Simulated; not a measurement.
# NBr2Ca2O2, PBE: a self-consistent calculation at fixed positions

Program: an electronic-structure code (development build), plane waves with its own PAW datasets. The cell is a known structure type with other elements put in, at an estimated volume. It was generated, and needn't be a real material.

## Input

Lengths are in Å, energies in eV and positions fractional. Keys for the starting density, mixing and convergence are left out.

```yaml
crystal:
  lattice:
    - [0.0, 3.856518, 0.0]
    - [3.856518, 0.0, 0.0]
    - [1.928259, 1.928259, -7.49374]
  atoms:
    - { symbol: "N", position: [0.5, 0.5, 0.0] }
    - { symbol: Br, position: [0.31738, 0.31738, 0.36524] }
    - { symbol: Br, position: [0.68262, 0.68262, 0.63476] }
    - { symbol: Ca, position: [0.10434, 0.10434, 0.79132] }
    - { symbol: Ca, position: [0.89566, 0.89566, 0.20868] }
    - { symbol: O, position: [0.5, 0.0, 0.0] }
    - { symbol: O, position: [0.0, 0.5, 0.0] }
kpoints:
  mp_grid: { grid: [5, 5, 3], shift: [0.5, 0.5, 0.5] }
magnetization:
  spin_polarized: false
scf:
  occupations: { method: fermi_dirac }
  lower_state_search: "off"
hamiltonian:
  pseudopotentials: { kind: paw }
  xc: pbe
basis:
  ecutwfc: 420
```

## Result

- Free energy: -10720.7275 eV per cell, -1531.5325 eV per atom (its zero depends on the PAW datasets)
- Energy extrapolated to zero smearing: -10720.6695 eV per cell
- Valence electrons: 51
- k-points at the start of the run: 24
- Spin: not polarised

Electrons near each atom are the smooth valence density's integral over a sphere (radii in Å: N 1.02, Br 1.40, Ca 1.40, O 0.95). The spheres may overlap, only waves up to 11 Å⁻¹ are summed, and the values aren't ionic charges.

| Atom | Electrons |
|---|---|
| N 1 | 4.25 |
| Br 2 | 6.18 |
| Br 3 | 6.18 |
| Ca 4 | 8.49 |
| Ca 5 | 8.49 |
| O 6 | 5.52 |
| O 7 | 5.52 |

Long-wave Fourier components of the smooth valence density, as its integral over the cell times exp(-iG·r), in electrons:

| h k l | d, Å | Re | Im |
|---|---|---|---|
| 0 0 1 | 7.494 | 12.6 | 0.00 |
| 0 0 2 | 3.747 | 1.25 | 0.00 |
| 0 1 0 | 3.735 | 3.51 | 0.00 |
| 0 1 1 | 3.735 | 3.51 | 0.00 |
| 1 0 0 | 3.735 | 3.51 | 0.00 |
| 1 0 1 | 3.735 | 3.51 | 0.00 |
| 0 1 2 | 3.053 | -1.81 | 0.00 |
| 0 1 -1 | 3.053 | -1.81 | 0.00 |
| 1 0 2 | 3.053 | -1.81 | 0.00 |
| 1 0 -1 | 3.053 | -1.81 | 0.00 |
| 1 1 1 | 2.727 | 9.62 | 0.00 |
| 1 -1 0 | 2.727 | 9.62 | 0.00 |
| 1 1 0 | 2.563 | -5.38 | 0.00 |
| 1 1 2 | 2.563 | -5.38 | 0.00 |

This state isn't known to be the ground state.
